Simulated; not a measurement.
# BaP2Zn2, Hartree-Fock: a self-consistent calculation at fixed positions

Program: an electronic-structure code (development build), plane waves with its own PAW datasets. The cell is strained, with displaced atoms. It was generated, and needn't be a real material.

## Input

Lengths are in Å, energies in eV and positions fractional. Keys for the starting density, mixing and convergence are left out.

```yaml
crystal:
  lattice:
    - [-0.023046, 4.062021, 0.019674]
    - [4.090961, -0.023046, -0.005919]
    - [2.043699, 1.98711, -6.89499]
  atoms:
    - { symbol: Ba, position: [0.997155, 0.001988, 0.980356] }
    - { symbol: P, position: [0.355069, 0.338665, 0.288702] }
    - { symbol: P, position: [0.62717, 0.641017, 0.733889] }
    - { symbol: Zn, position: [0.744882, 0.241523, 0.494877] }
    - { symbol: Zn, position: [0.246366, 0.747519, 0.519085] }
kpoints:
  mp_grid: { grid: [3, 3, 2], shift: [0, 0, 0] }
magnetization:
  spin_polarized: false
scf:
  occupations: { method: gaussian, width: 0.08 }
hamiltonian:
  pseudopotentials: { kind: paw }
  xc: hf
basis:
  ecutwfc: 420
```

## Result

The hybrid ran on the mesh above. Its free energy and density were then corrected to a 5×5×3 mesh, by adding the change that a PBE run showed between the two meshes.

- Free energy: -13931.8718 eV per cell, -2786.3744 eV per atom (its zero depends on the PAW datasets)
- Valence electrons: 44
- k-points at the start of the run: 10
- Spin: not polarised

Electrons near each atom are the smooth valence density's integral over a sphere (radii in Å: Ba 1.40, P 1.39, Zn 1.40). The spheres may overlap, only waves up to 11 Å⁻¹ are summed, and the values aren't ionic charges.

| Atom | Electrons |
|---|---|
| Ba 1 | 7.27 |
| P 2 | 4.60 |
| P 3 | 4.65 |
| Zn 4 | 11.16 |
| Zn 5 | 11.16 |

Long-wave Fourier components of the smooth valence density, as its integral over the cell times exp(-iG·r), in electrons:

| h k l | d, Å | Re | Im |
|---|---|---|---|
| 0 0 1 | 6.902 | -15.7 | 2.01 |
| 0 1 1 | 3.925 | -1.03 | 0.60 |
| 0 1 0 | 3.919 | 1.90 | -0.27 |
| 1 0 0 | 3.907 | 0.96 | -0.13 |
| 1 0 1 | 3.886 | 2.68 | 0.73 |
| 0 0 2 | 3.451 | 17.3 | 0.16 |
| 0 1 2 | 3.061 | 9.51 | 0.38 |
| 1 0 -1 | 3.059 | 5.57 | -0.01 |
| 0 1 -1 | 3.053 | 7.87 | 0.09 |
| 1 0 2 | 3.031 | 3.96 | 0.75 |
| 1 -1 0 | 2.899 | -10.1 | 0.18 |
| 1 1 1 | 2.866 | -10.1 | 0.26 |
| 1 -1 -1 | 2.681 | 18.4 | 0.32 |
| 1 -1 1 | 2.664 | 17.8 | -0.33 |

This state isn't known to be the ground state.
